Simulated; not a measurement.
# La2In2Pt4, r2SCAN: a self-consistent calculation at fixed positions

Program: an electronic-structure code (development build), plane waves with its own PAW datasets. The cell is a known structure type with other elements put in, then strained and with its atoms displaced. It was generated, and needn't be a real material.

## Input

Lengths are in Å, energies in eV and positions fractional. Keys for the starting density, mixing and convergence are left out.

```yaml
crystal:
  lattice:
    - [2.41484, 4.143288, -0.158415]
    - [-2.434234, 4.154484, -0.100568]
    - [-0.116504, -0.30114, 8.917914]
  atoms:
    - { symbol: La, position: [0.338225, 0.314693, 0.258577] }
    - { symbol: La, position: [0.656429, 0.651725, 0.747202] }
    - { symbol: In, position: [0.030957, 0.97327, 0.981672] }
    - { symbol: In, position: [0.988156, 0.984291, 0.518194] }
    - { symbol: Pt, position: [0.315669, 0.332513, 0.574696] }
    - { symbol: Pt, position: [0.663271, 0.683116, 0.067367] }
    - { symbol: Pt, position: [0.293209, 0.335866, 0.910697] }
    - { symbol: Pt, position: [0.649897, 0.655348, 0.408671] }
kpoints:
  mp_grid: { grid: [4, 4, 2], shift: [0.0, 0.0, 0.5] }
magnetization:
  spin_polarized: false
scf:
  occupations: { method: gaussian, width: 0.0152 }
  lower_state_search: "off"
hamiltonian:
  pseudopotentials: { kind: paw }
  xc: r2scan
basis:
  ecutwfc: 500
```

## Result

- Free energy: -73907.5831 eV per cell, -9238.4479 eV per atom (its zero depends on the PAW datasets)
- Energy extrapolated to zero smearing: -73907.5822 eV per cell
- Valence electrons: 120
- k-points at the start of the run: 16
- Spin: not polarised

Electrons near each atom are the smooth valence density's integral over a sphere (radii in Å: La 1.40, In 1.40, Pt 1.40). The spheres may overlap, only waves up to 11 Å⁻¹ are summed, and the values aren't ionic charges.

| Atom | Electrons |
|---|---|
| La 1 | 8.24 |
| La 2 | 8.28 |
| In 3 | 11.53 |
| In 4 | 11.50 |
| Pt 5 | 17.04 |
| Pt 6 | 17.00 |
| Pt 7 | 17.02 |
| Pt 8 | 16.99 |

Long-wave Fourier components of the smooth valence density, as its integral over the cell times exp(-iG·r), in electrons:

| h k l | d, Å | Re | Im |
|---|---|---|---|
| 0 0 1 | 8.902 | -0.23 | 3.30 |
| 0 0 2 | 4.451 | 35.9 | 4.19 |
| 0 1 0 | 4.195 | -14.6 | 2.14 |
| 1 0 0 | 4.173 | -12.5 | -4.22 |
| 1 1 0 | 4.142 | -17.2 | -2.60 |
| 1 0 -1 | 3.860 | -11.1 | -5.57 |
| 1 1 -1 | 3.853 | 7.81 | -3.19 |
| 0 1 -1 | 3.811 | -10.5 | 2.59 |
| 0 1 1 | 3.779 | 13.4 | 3.91 |
| 1 0 1 | 3.702 | 15.2 | 3.70 |
| 1 1 1 | 3.666 | -14.5 | -2.32 |
| 1 1 -2 | 3.136 | 3.33 | 0.48 |
| 1 0 -2 | 3.131 | 7.68 | -0.64 |
| 0 1 -2 | 3.070 | 7.16 | 6.17 |

This state isn't known to be the ground state.
